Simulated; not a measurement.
# Ag2Mg2As2Re2Nb2O6, r2SCAN: a self-consistent calculation at fixed positions

Program: an electronic-structure code (development build), plane waves with its own PAW datasets. The cell is a stack of two films. It was generated, and needn't be a real material.

## Input

Lengths are in Å, energies in eV and positions fractional. Keys for the starting density, mixing and convergence are left out.

```yaml
crystal:
  lattice:
    - [5.792932, 0.004965, 0.011859]
    - [0.003966, 4.650147, 0.050881]
    - [0.01756, 0.094325, 8.604287]
  atoms:
    - { symbol: Ag, position: [0.863639, 0.172368, 0.126305] }
    - { symbol: Ag, position: [0.372334, 0.68012, 0.374625] }
    - { symbol: Mg, position: [0.623476, 0.677375, 0.116682] }
    - { symbol: Mg, position: [0.122543, 0.176502, 0.373404] }
    - { symbol: As, position: [0.118412, 0.67717, 0.123023] }
    - { symbol: As, position: [0.617922, 0.185625, 0.373876] }
    - { symbol: Re, position: [0.056537, 0.467608, 0.848488] }
    - { symbol: Re, position: [0.15479, 0.970633, 0.687221] }
    - { symbol: Nb, position: [0.648107, 0.473039, 0.686584] }
    - { symbol: Nb, position: [0.554933, 0.98487, 0.847673] }
    - { symbol: O, position: [0.979477, 0.317582, 0.655157] }
    - { symbol: O, position: [0.870264, 0.762448, 0.775441] }
    - { symbol: O, position: [0.748628, 0.332877, 0.898191] }
    - { symbol: O, position: [0.22508, 0.121796, 0.878124] }
    - { symbol: O, position: [0.336426, 0.701132, 0.766242] }
    - { symbol: O, position: [0.460233, 0.117156, 0.642486] }
kpoints:
  mp_grid: { grid: [3, 4, 2], shift: [0.5, 0.5, 0.0] }
magnetization:
  spin_polarized: false
scf:
  occupations: { method: gaussian, width: 0.033 }
  lower_state_search: "off"
hamiltonian:
  pseudopotentials: { kind: paw }
  xc: r2scan
basis:
  ecutwfc: 500
```

## Result

- Free energy: -63082.7505 eV per cell, -3942.6719 eV per atom (its zero depends on the PAW datasets)
- Energy extrapolated to zero smearing: -63082.7482 eV per cell
- Valence electrons: 180
- k-points at the start of the run: 12
- Spin: not polarised

Electrons near each atom are the smooth valence density's integral over a sphere (radii in Å: Ag 1.40, Mg 1.40, As 1.40, Re 1.40, Nb 1.40, O 0.95). The spheres may overlap, only waves up to 11 Å⁻¹ are summed, and the values aren't ionic charges.

| Atom | Electrons |
|---|---|
| Ag 1 | 18.33 |
| Ag 2 | 18.21 |
| Mg 3 | 9.03 |
| Mg 4 | 8.93 |
| As 5 | 14.14 |
| As 6 | 14.04 |
| Re 7 | 14.95 |
| Re 8 | 15.11 |
| Nb 9 | 11.89 |
| Nb 10 | 12.19 |
| O 11 | 5.96 |
| O 12 | 6.00 |
| O 13 | 5.93 |
| O 14 | 6.00 |
| O 15 | 6.09 |
| O 16 | 5.91 |

Long-wave Fourier components of the smooth valence density, as its integral over the cell times exp(-iG·r), in electrons:

| h k l | d, Å | Re | Im |
|---|---|---|---|
| 0 0 1 | 8.603 | 8.86 | 14.0 |
| 1 0 0 | 5.793 | 3.62 | -3.28 |
| 1 0 1 | 4.814 | 25.7 | 18.2 |
| 1 0 -1 | 4.796 | 17.4 | 10.2 |
| 0 1 0 | 4.649 | 2.09 | -7.04 |
| 0 0 2 | 4.301 | -31.4 | 7.66 |
| 0 1 1 | 4.128 | -2.97 | 6.93 |
| 0 1 -1 | 4.053 | -6.85 | 4.75 |
| 1 1 0 | 3.629 | 21.9 | -16.1 |
| 1 -1 0 | 3.623 | -29.7 | 10.6 |
| 1 0 2 | 3.460 | 12.3 | -18.7 |
| 1 0 -2 | 3.447 | -17.4 | 25.0 |
| 1 1 1 | 3.367 | 1.63 | -20.6 |
| 1 -1 -1 | 3.357 | -33.9 | 4.55 |

This state isn't known to be the ground state.
